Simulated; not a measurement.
# H2O4In2, PBEsol: a self-consistent calculation at fixed positions

Program: an electronic-structure code (development build), plane waves with its own PAW datasets. The cell is strained, with displaced atoms. It was generated, and needn't be a real material.

## Input

Lengths are in Å, energies in eV and positions fractional. Keys for the starting density, mixing and convergence are left out.

```yaml
crystal:
  lattice:
    - [5.179616, -0.004595, -0.012879]
    - [-0.003983, 4.48307, -0.001097]
    - [-0.008006, -0.000786, 3.217887]
  atoms:
    - { symbol: H, position: [0.5271, 0.20658, 0.00619] }
    - { symbol: H, position: [0.016402, 0.795416, 0.504078] }
    - { symbol: O, position: [0.633424, 0.009131, 0.015852] }
    - { symbol: O, position: [0.13925, 0.98105, 0.494499] }
    - { symbol: O, position: [0.371938, 0.476355, 0.008034] }
    - { symbol: O, position: [0.85874, 0.516101, 0.508075] }
    - { symbol: In, position: [0.999726, 0.267566, 0.002581] }
    - { symbol: In, position: [0.494444, 0.73245, 0.514233] }
kpoints:
  mp_grid: { grid: [4, 4, 6], shift: [0.5, 0.5, 0.0] }
magnetization:
  spin_polarized: false
scf:
  occupations: { method: gaussian, width: 0.0369 }
  lower_state_search: "off"
hamiltonian:
  pseudopotentials: { kind: paw }
  xc: pbesol
basis:
  ecutwfc: 420
```

## Result

- Free energy: -13326.7234 eV per cell, -1665.8404 eV per atom (its zero depends on the PAW datasets)
- Energy extrapolated to zero smearing: -13326.7234 eV per cell
- Valence electrons: 52
- k-points at the start of the run: 48
- Spin: not polarised

Electrons near each atom are the smooth valence density's integral over a sphere (radii in Å: H 0.66, O 0.95, In 1.40). The spheres may overlap, only waves up to 11 Å⁻¹ are summed, and the values aren't ionic charges.

| Atom | Electrons |
|---|---|
| H 1 | 0.94 |
| H 2 | 0.92 |
| O 3 | 5.85 |
| O 4 | 5.84 |
| O 5 | 5.75 |
| O 6 | 5.74 |
| In 7 | 11.78 |
| In 8 | 11.88 |

Long-wave Fourier components of the smooth valence density, as the integral over the cell of the density times exp(-iG·r), in electrons:

| h k l | d, Å | Re | Im |
|---|---|---|---|
| 1 0 0 | 5.180 | -0.49 | -0.11 |
| 0 1 0 | 4.483 | -1.79 | 0.07 |
| 1 -1 0 | 3.393 | -0.10 | 13.7 |
| 1 1 0 | 3.387 | 0.36 | -14.3 |
| 0 0 1 | 3.218 | 0.02 | -0.05 |
| 1 0 -1 | 2.739 | 1.89 | 0.62 |
| 1 0 1 | 2.727 | 1.68 | 0.16 |
| 0 1 -1 | 2.615 | 0.81 | -15.2 |
| 0 1 1 | 2.614 | -0.76 | -16.4 |
| 2 0 0 | 2.590 | 11.9 | 0.26 |
| 1 -1 -1 | 2.338 | -1.00 | 11.0 |
| 1 1 -1 | 2.337 | -2.85 | 11.0 |
| 1 -1 1 | 2.331 | -1.03 | 11.0 |
| 1 1 1 | 2.329 | -1.01 | 10.9 |

This state isn't known to be the ground state.
